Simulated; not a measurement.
# SrAu5, HSE06: a self-consistent calculation at fixed positions

Program: an electronic-structure code (development build), plane waves with its own PAW datasets. The cell is strained, with displaced atoms. It was generated, and needn't be a real material.

## Input

Lengths are in Å, energies in eV and positions fractional. Keys for the starting density, mixing and convergence are left out.

```yaml
crystal:
  lattice:
    - [2.552793, 4.69069, -0.172679]
    - [-2.775804, 4.819446, -0.171917]
    - [-0.000625, -0.163207, 4.516353]
  atoms:
    - { symbol: Sr, position: [0.018353, 0.010784, 0.989837] }
    - { symbol: Au, position: [0.308281, 0.308279, 0.033678] }
    - { symbol: Au, position: [0.668417, 0.670486, 0.968846] }
    - { symbol: Au, position: [0.51916, 0.480483, 0.44531] }
    - { symbol: Au, position: [0.483944, 0.983946, 0.499774] }
    - { symbol: Au, position: [0.971484, 0.542388, 0.513273] }
kpoints:
  mp_grid: { grid: [2, 2, 2], shift: [0, 0, 0] }
magnetization:
  spin_polarized: false
scf:
  occupations: { method: gaussian, width: 0.0277 }
hamiltonian:
  pseudopotentials: { kind: paw }
  xc: hse06
basis:
  ecutwfc: 420
```

## Result

The hybrid ran on the mesh above. Its free energy and density were then corrected to a 4×4×4 mesh, by adding the change that a PBE run showed between the two meshes.

- Free energy: -69308.8418 eV per cell, -11551.4736 eV per atom (its zero depends on the PAW datasets)
- Valence electrons: 105
- k-points at the start of the run: 8
- Spin: not polarised

Electrons near each atom are the smooth valence density's integral over a sphere (radii in Å: Sr 1.40, Au 1.40). The spheres may overlap, only waves up to 11 Å⁻¹ are summed, and the values aren't ionic charges.

| Atom | Electrons |
|---|---|
| Sr 1 | 8.10 |
| Au 2 | 18.12 |
| Au 3 | 18.14 |
| Au 4 | 18.11 |
| Au 5 | 18.16 |
| Au 6 | 18.22 |

Long-wave Fourier components of the smooth valence density, as the integral over the cell of the density times exp(-iG·r), in electrons:

| h k l | d, Å | Re | Im |
|---|---|---|---|
| 1 1 0 | 4.742 | -28.1 | -5.77 |
| 0 1 0 | 4.740 | -21.0 | 2.39 |
| 1 0 0 | 4.551 | -21.6 | 1.26 |
| 0 0 1 | 4.508 | -8.14 | -3.68 |
| 1 1 -1 | 3.392 | -1.57 | 2.57 |
| 0 1 -1 | 3.323 | 11.6 | -7.50 |
| 1 0 -1 | 3.264 | 10.7 | -9.04 |
| 0 1 1 | 3.213 | 0.65 | -0.83 |
| 1 1 1 | 3.155 | 5.81 | -5.92 |
| 1 0 1 | 3.145 | 2.15 | 1.58 |
| 1 2 0 | 2.777 | 13.5 | -5.08 |
| 2 1 0 | 2.663 | 12.6 | 6.52 |
| 1 -1 0 | 2.662 | 15.0 | -7.07 |
| 1 2 -1 | 2.433 | 28.7 | 5.76 |

This state isn't known to be the ground state.
